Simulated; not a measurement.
# Sb2Ni2Sm, r2SCAN: a self-consistent calculation at fixed positions

Program: an electronic-structure code (development build), plane waves with its own PAW datasets. The cell is strained, with displaced atoms. It was generated, and needn't be a real material.

## Input

Lengths are in Å, energies in eV and positions fractional. Keys for the starting density, mixing and convergence are left out.

```yaml
crystal:
  lattice:
    - [-0.072555, 4.189617, 0.0834]
    - [4.416714, -0.072555, -0.105]
    - [2.292925, 1.962546, -5.078954]
  atoms:
    - { symbol: Sb, position: [0.370635, 0.336669, 0.272485] }
    - { symbol: Sb, position: [0.621516, 0.62353, 0.766745] }
    - { symbol: Ni, position: [0.770004, 0.287601, 0.499538] }
    - { symbol: Ni, position: [0.277742, 0.750784, 0.514036] }
    - { symbol: Sm, position: [0.980144, 0.95029, 0.003075] }
kpoints:
  mp_grid: { grid: [5, 5, 4], shift: [0.5, 0.0, 0.0] }
magnetization:
  spin_polarized: false
scf:
  occupations: { method: fermi_dirac, width: 0.0757 }
  lower_state_search: standard
hamiltonian:
  pseudopotentials: { kind: paw }
  xc: r2scan
basis:
  ecutwfc: 500
```

## Result

- Free energy: -32944.0562 eV per cell, -6588.8112 eV per atom (its zero depends on the PAW datasets)
- Energy extrapolated to zero smearing: -32943.9976 eV per cell
- Valence electrons: 82
- k-points at the start of the run: 51
- Spin: not polarised

Electrons near each atom are the smooth valence density's integral over a sphere (radii in Å: Sb 1.40, Ni 1.38, Sm 1.40). The spheres may overlap, only waves up to 11 Å⁻¹ are summed, and the values aren't ionic charges.

| Atom | Electrons |
|---|---|
| Sb 1 | 13.57 |
| Sb 2 | 13.57 |
| Ni 3 | 17.91 |
| Ni 4 | 17.98 |
| Sm 5 | 13.74 |

Long-wave Fourier components of the smooth valence density, as its integral over the cell times exp(-iG·r), in electrons:

| h k l | d, Å | Re | Im |
|---|---|---|---|
| 0 0 1 | 5.061 | -20.4 | 1.20 |
| 0 1 1 | 4.115 | -4.27 | 2.87 |
| 0 1 0 | 3.977 | -6.48 | 2.14 |
| 1 0 0 | 3.921 | -5.16 | 1.11 |
| 1 0 1 | 3.818 | -2.03 | 2.18 |
| 1 -1 0 | 3.087 | -0.77 | -2.68 |
| 1 1 1 | 2.988 | -0.54 | 12.5 |
| 0 1 2 | 2.742 | 17.6 | 0.98 |
| 1 -1 -1 | 2.709 | 35.1 | -0.94 |
| 1 0 -1 | 2.677 | 18.5 | 2.88 |
| 0 1 -1 | 2.622 | 23.3 | 5.20 |
| 1 0 2 | 2.580 | 15.5 | -1.16 |
| 1 1 2 | 2.579 | 31.7 | -6.11 |
| 1 1 0 | 2.568 | 28.9 | -3.94 |

This state isn't known to be the ground state.
